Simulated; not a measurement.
# Th2Pb2, a composed functional: a self-consistent calculation at fixed positions

Program: an electronic-structure code (development build), plane waves with its own PAW datasets. The cell matches entry 2310898 of the Crystallography Open Database, at 1.026 times its volume per atom.

## Input

Lengths are in Å, energies in eV and positions fractional. Keys for the starting density, mixing and convergence are left out.

```yaml
crystal:
  lattice:
    - [-2.29232185, 2.29232185, 5.69322971]
    - [2.29232185, -2.29232185, 5.69322971]
    - [2.29232185, 2.29232185, -5.69322971]
  atoms:
    - { symbol: Th, position: [0.0, 0.0, 0.0] }
    - { symbol: Th, position: [0.75, 0.25, 0.5] }
    - { symbol: Pb, position: [0.5, 0.5, 0.0] }
    - { symbol: Pb, position: [0.25, 0.75, 0.5] }
kpoints:
  mp_grid: { grid: [3, 3, 3], shift: [0, 0, 0] }
magnetization:
  spin_polarized: false
scf:
  occupations: { method: fermi_dirac }
hamiltonian:
  pseudopotentials: { kind: paw }
  xc:
    exchange: pbe
    correlation: pbe
    exx: { coeff: 0.203, omega: 0.313 }
basis:
  ecutwfc: 420
```

## Result

The hybrid ran on the mesh above. Its free energy and density were then corrected to a 4×4×6 mesh, by adding the change that a PBE run showed between the two meshes.

- Free energy: -50291.0439 eV per cell, -12572.7610 eV per atom (its zero depends on the PAW datasets)
- Valence electrons: 52
- k-points at the start of the run: 6
- Spin: not polarised

Electrons near each atom are the smooth valence density's integral over a sphere (radii in Å: Th 1.40, Pb 1.40). The spheres may overlap, only waves up to 11 Å⁻¹ are summed, and the values aren't ionic charges.

| Atom | Electrons |
|---|---|
| Th 1 | 8.50 |
| Th 2 | 8.50 |
| Pb 3 | 12.21 |
| Pb 4 | 12.21 |

Long-wave Fourier components of the smooth valence density, as its integral over the cell times exp(-iG·r), in electrons:

| h k l | d, Å | Re | Im |
|---|---|---|---|
| 0 1 0 | 4.253 | -3.55 | 3.55 |
| 0 1 -1 | 4.253 | -3.55 | -3.55 |
| 1 0 0 | 4.253 | -3.55 | -3.55 |
| 1 0 -1 | 4.253 | -3.55 | 3.55 |
| 1 2 -2 | 2.924 | -3.86 | 3.86 |
| 1 2 -1 | 2.924 | -3.86 | -3.86 |
| 2 1 -2 | 2.924 | -3.86 | -3.86 |
| 2 1 -1 | 2.924 | -3.86 | 3.86 |
| 2 2 -2 | 2.847 | 20.9 | 0.00 |
| 0 2 -1 | 2.817 | 20.4 | 0.00 |
| 1 1 0 | 2.817 | 20.4 | 0.00 |
| 1 1 -2 | 2.817 | 20.4 | 0.00 |
| 2 0 -1 | 2.817 | 20.4 | 0.00 |
| 1 -1 1 | 2.292 | 14.1 | 0.00 |

This state isn't known to be the ground state.
